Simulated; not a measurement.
# Na2O8V2Ca2, r2SCAN: a self-consistent calculation at fixed positions

Program: an electronic-structure code (development build), plane waves with its own PAW datasets. The cell is strained, with displaced atoms. It was generated, and needn't be a real material.

## Input

Lengths are in Å, energies in eV and positions fractional. Keys for the starting density, mixing and convergence are left out.

```yaml
crystal:
  lattice:
    - [2.93338187, 4.54269135, -0.04246207]
    - [2.98233955, -4.57368995, 0.02124308]
    - [0.02579592, 0.04903679, -7.16997774]
  atoms:
    - { symbol: Na, position: [0.5090773, 0.51809423, 0.00055095] }
    - { symbol: Na, position: [0.51376437, 0.50563702, 0.51290332] }
    - { symbol: O, position: [0.25360017, 0.75480858, 0.43517177] }
    - { symbol: O, position: [0.781596, 0.26644323, 0.94235887] }
    - { symbol: O, position: [0.75273399, 0.24346692, 0.55926804] }
    - { symbol: O, position: [0.23479199, 0.74938437, 0.06543875] }
    - { symbol: O, position: [0.74099094, 0.81633374, 0.7386418] }
    - { symbol: O, position: [0.2966348, 0.18011054, 0.24567712] }
    - { symbol: O, position: [0.81308945, 0.71572974, 0.26294296] }
    - { symbol: O, position: [0.18550078, 0.27635047, 0.77458968] }
    - { symbol: V, position: [0.85287624, 0.14414728, 0.74857168] }
    - { symbol: V, position: [0.17958289, 0.85763716, 0.25125771] }
    - { symbol: Ca, position: [0.16418783, 0.82106949, 0.7488673] }
    - { symbol: Ca, position: [0.8309377, 0.15584877, 0.24769779] }
kpoints:
  mp_grid: { grid: [4, 4, 3], shift: [0.0, 0.0, 0.5] }
magnetization:
  spin_polarized: false
scf:
  occupations: { method: fermi_dirac, width: 0.0154 }
  lower_state_search: "off"
hamiltonian:
  pseudopotentials: { kind: paw }
  xc: r2scan
basis:
  ecutwfc: 500
```

## Result

- Free energy: -17018.5736 eV per cell, -1215.6124 eV per atom (its zero depends on the PAW datasets)
- Energy extrapolated to zero smearing: -17018.5736 eV per cell
- Valence electrons: 112
- k-points at the start of the run: 26
- Spin: not polarised

Electrons near each atom are the smooth valence density's integral over a sphere (radii in Å: Na 1.40, O 0.95, V 1.40, Ca 1.40). The spheres may overlap, only waves up to 11 Å⁻¹ are summed, and the values aren't ionic charges.

| Atom | Electrons |
|---|---|
| Na 1 | 8.37 |
| Na 2 | 8.40 |
| O 3 | 5.92 |
| O 4 | 5.81 |
| O 5 | 5.81 |
| O 6 | 5.97 |
| O 7 | 5.84 |
| O 8 | 5.84 |
| O 9 | 5.70 |
| O 10 | 5.80 |
| V 11 | 15.94 |
| V 12 | 16.54 |
| Ca 13 | 8.45 |
| Ca 14 | 8.44 |

Long-wave Fourier components of the smooth valence density, as its integral over the cell times exp(-iG·r), in electrons:

| h k l | d, Å | Re | Im |
|---|---|---|---|
| 0 0 1 | 7.169 | 0.05 | 0.04 |
| 0 1 0 | 4.987 | 7.34 | 1.67 |
| 1 0 0 | 4.938 | 6.88 | 0.40 |
| 1 -1 0 | 4.558 | -2.78 | 0.02 |
| 0 1 -1 | 4.096 | -13.1 | 0.26 |
| 1 0 1 | 4.093 | -11.8 | 0.98 |
| 0 1 1 | 4.091 | 11.0 | -2.83 |
| 1 0 -1 | 4.041 | 14.7 | -4.58 |
| 1 -1 1 | 3.871 | -18.0 | 3.88 |
| 1 -1 -1 | 3.822 | 18.3 | -1.72 |
| 0 0 2 | 3.585 | -22.1 | -0.22 |
| 1 1 0 | 2.958 | 40.5 | -3.02 |
| 1 0 2 | 2.920 | -26.4 | 3.89 |
| 0 1 -2 | 2.913 | -31.4 | 0.07 |

This state isn't known to be the ground state.
